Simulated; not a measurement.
# ZnGeIn2, r2SCAN: a self-consistent calculation at fixed positions

Program: an electronic-structure code (development build), plane waves with its own PAW datasets. The cell is a known structure type with other elements put in, at an estimated volume, with no exact symmetry. It was generated, and needn't be a real material.

## Input

Lengths are in Å, energies in eV and positions fractional. Keys for the starting density, mixing and convergence are left out.

```yaml
crystal:
  lattice:
    - [0.03845099, 3.44195082, 3.50102476]
    - [3.51615752, -0.02781691, 3.56729265]
    - [3.47035966, 3.46242085, 0.01798095]
  atoms:
    - { symbol: Zn, position: [0.786699, 0.731636, 0.727836] }
    - { symbol: Ge, position: [0.509671, 0.468347, 0.459221] }
    - { symbol: In, position: [0.038278, 0.989932, 0.988347] }
    - { symbol: In, position: [0.239518, 0.226305, 0.264743] }
kpoints:
  mp_grid: { grid: [5, 5, 5], shift: [0.5, 0.5, 0.0] }
magnetization:
  spin_polarized: false
scf:
  occupations: { method: cold, width: 0.0108 }
  lower_state_search: "off"
hamiltonian:
  pseudopotentials: { kind: paw }
  xc: r2scan
basis:
  ecutwfc: 500
```

## Result

- Free energy: -18851.0595 eV per cell, -4712.7649 eV per atom (its zero depends on the PAW datasets)
- Energy extrapolated to zero smearing: -18851.0595 eV per cell
- Valence electrons: 52
- k-points at the start of the run: 63
- Spin: not polarised

Electrons near each atom are the smooth valence density's integral over a sphere (radii in Å: Zn 1.40, Ge 1.40, In 1.40). The spheres may overlap, only waves up to 11 Å⁻¹ are summed, and the values aren't ionic charges.

| Atom | Electrons |
|---|---|
| Zn 1 | 11.04 |
| Ge 2 | 12.71 |
| In 3 | 11.46 |
| In 4 | 11.46 |

Long-wave Fourier components of the smooth valence density, as its integral over the cell times exp(-iG·r), in electrons:

| h k l | d, Å | Re | Im |
|---|---|---|---|
| 0 1 0 | 4.081 | -1.30 | -1.28 |
| 1 1 1 | 4.038 | -1.91 | -5.64 |
| 0 0 1 | 4.011 | -3.67 | -1.87 |
| 1 0 0 | 3.980 | 0.74 | -1.43 |
| 1 1 0 | 3.524 | 1.39 | -0.84 |
| 0 1 1 | 3.473 | 0.52 | 2.98 |
| 1 0 1 | 3.466 | 1.07 | 1.68 |
| 1 2 1 | 2.504 | 27.0 | 7.30 |
| 0 1 -1 | 2.488 | 28.4 | 0.76 |
| 1 -1 0 | 2.456 | 27.2 | -7.06 |
| 2 1 1 | 2.454 | 27.1 | 0.33 |
| 1 1 2 | 2.451 | 26.3 | 6.33 |
| 1 0 -1 | 2.445 | 26.8 | -6.24 |
| 1 2 0 | 2.142 | -3.91 | -5.01 |

This state isn't known to be the ground state.
